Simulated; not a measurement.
# TaAu2, PBE: a self-consistent calculation at fixed positions

Program: an electronic-structure code (development build), plane waves with its own PAW datasets. The cell is a known structure type with other elements put in, then strained and with its atoms displaced. It was generated, and needn't be a real material.

## Input

Lengths are in Å, energies in eV and positions fractional. Keys for the starting density, mixing and convergence are left out.

```yaml
crystal:
  lattice:
    - [-3.154317, 0.043498, -0.005365]
    - [1.596244, -0.07443, 11.215248]
    - [1.539204, 2.736795, -0.010238]
  atoms:
    - { symbol: Ta, position: [0.995772, 0.999851, 0.003016] }
    - { symbol: Au, position: [0.299823, 0.864953, 0.686934] }
    - { symbol: Au, position: [0.383473, 0.136803, 0.63955] }
kpoints:
  mp_grid: { grid: [7, 2, 6], shift: [0.0, 0.5, 0.5] }
magnetization:
  spin_polarized: false
scf:
  occupations: { method: fermi_dirac }
  lower_state_search: "off"
hamiltonian:
  pseudopotentials: { kind: paw }
  xc: pbe
basis:
  ecutwfc: 420
```

## Result

- Free energy: -36225.5422 eV per cell, -12075.1807 eV per atom (its zero depends on the PAW datasets)
- Energy extrapolated to zero smearing: -36225.5062 eV per cell
- Valence electrons: 51
- k-points at the start of the run: 42
- Spin: not polarised

Electrons near each atom are the smooth valence density's integral over a sphere (radii in Å: Ta 1.40, Au 1.40). The spheres may overlap, only waves up to 11 Å⁻¹ are summed, and the values aren't ionic charges.

| Atom | Electrons |
|---|---|
| Ta 1 | 12.35 |
| Au 2 | 18.40 |
| Au 3 | 18.37 |

Long-wave Fourier components of the smooth valence density, as its integral over the cell times exp(-iG·r), in electrons:

| h k l | d, Å | Re | Im |
|---|---|---|---|
| 0 1 0 | 11.212 | 36.3 | -0.12 |
| 0 2 0 | 5.606 | 6.07 | 0.07 |
| 0 3 0 | 3.737 | -14.6 | 0.40 |
| 0 4 0 | 2.803 | -15.2 | 0.50 |
| 0 0 1 | 2.758 | -5.09 | 18.1 |
| 1 -1 0 | 2.752 | -3.71 | -14.9 |
| 1 0 0 | 2.747 | -5.36 | -17.2 |
| 1 0 -1 | 2.687 | -2.63 | 17.5 |
| 1 -1 -1 | 2.686 | -2.61 | 17.3 |
| 0 1 -1 | 2.684 | -0.22 | -9.52 |
| 0 1 1 | 2.672 | -2.49 | 13.6 |
| 1 -2 0 | 2.604 | 4.05 | -2.09 |
| 1 1 0 | 2.592 | 0.52 | -7.35 |
| 1 1 -1 | 2.546 | 2.68 | 5.70 |

This state isn't known to be the ground state.
